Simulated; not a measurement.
# N8Ge6, r2SCAN: a self-consistent calculation at fixed positions

Program: an electronic-structure code (development build), plane waves with its own PAW datasets. The cell is a slab in vacuum. It was generated, and needn't be a real material.

## Input

Lengths are in Å, energies in eV and positions fractional. Keys for the starting density, mixing and convergence are left out.

```yaml
crystal:
  lattice:
    - [5.755704, 0.0, 0.0]
    - [-1.82479, 5.669473, 0.0]
    - [0.0, 0.0, 21.17962477]
  atoms:
    - { symbol: "N", position: [0.475835, 0.446037, 0.58156351] }
    - { symbol: "N", position: [0.617263, 0.629007, 0.44261745] }
    - { symbol: "N", position: [0.72248, 0.191997, 0.44056757] }
    - { symbol: "N", position: [0.88045, 0.373148, 0.57222129] }
    - { symbol: "N", position: [0.045031, 0.676866, 0.45619888] }
    - { symbol: "N", position: [0.204391, 0.169349, 0.46645078] }
    - { symbol: "N", position: [0.951243, 0.906662, 0.57132462] }
    - { symbol: "N", position: [0.466693, 0.974061, 0.56423863] }
    - { symbol: Ge, position: [0.49439, 0.344175, 0.42727058] }
    - { symbol: Ge, position: [0.95474, 0.342364, 0.47950052] }
    - { symbol: Ge, position: [0.60788, 0.256252, 0.59867089] }
    - { symbol: Ge, position: [0.653627, 0.773327, 0.54900702] }
    - { symbol: Ge, position: [0.165521, 0.973076, 0.51656144] }
    - { symbol: Ge, position: [0.63532, 0.90443, 0.40132911] }
kpoints:
  mp_grid: { grid: [4, 3, 1], shift: [0.5, 0.5, 0.0] }
magnetization:
  spin_polarized: false
scf:
  occupations: { method: cold, width: 0.0742 }
  lower_state_search: "off"
hamiltonian:
  pseudopotentials: { kind: paw }
  xc: r2scan
efield:
  axis: 3
  dipole_correction: true
basis:
  ecutwfc: 500
```

## Result

- Free energy: -28878.1404 eV per cell, -2062.7243 eV per atom (its zero depends on the PAW datasets)
- Energy extrapolated to zero smearing: -28878.1348 eV per cell
- Valence electrons: 124
- k-points at the start of the run: 6
- Spin: not polarised

Electrons near each atom are the smooth valence density's integral over a sphere (radii in Å: N 1.02, Ge 1.40). The spheres may overlap, only waves up to 11 Å⁻¹ are summed, and the values aren't ionic charges.

| Atom | Electrons |
|---|---|
| N 1 | 5.02 |
| N 2 | 5.08 |
| N 3 | 5.44 |
| N 4 | 4.94 |
| N 5 | 4.58 |
| N 6 | 5.36 |
| N 7 | 5.17 |
| N 8 | 5.06 |
| Ge 9 | 14.21 |
| Ge 10 | 14.23 |
| Ge 11 | 15.27 |
| Ge 12 | 13.73 |
| Ge 13 | 15.07 |
| Ge 14 | 13.39 |

Long-wave Fourier components of the smooth valence density, as its integral over the cell times exp(-iG·r), in electrons:

| h k l | d, Å | Re | Im |
|---|---|---|---|
| 0 0 1 | 21.180 | -112 | 0.54 |
| 0 0 2 | 10.590 | 81.6 | -0.85 |
| 0 0 3 | 7.060 | -41.8 | 0.67 |
| 0 1 0 | 5.670 | 9.33 | -13.6 |
| 1 0 0 | 5.479 | -18.2 | 23.6 |
| 0 1 1 | 5.477 | -6.21 | 11.7 |
| 0 1 -1 | 5.477 | -10.4 | 12.0 |
| 1 0 1 | 5.304 | 12.7 | -18.3 |
| 1 0 -1 | 5.304 | 13.6 | -20.5 |
| 0 0 4 | 5.295 | 4.69 | 0.16 |
| 0 1 2 | 4.998 | 4.64 | -8.83 |
| 0 1 -2 | 4.998 | 7.05 | -5.73 |
| 1 0 2 | 4.866 | 0.83 | 6.71 |
| 1 0 -2 | 4.866 | -1.34 | 9.85 |

This state isn't known to be the ground state.
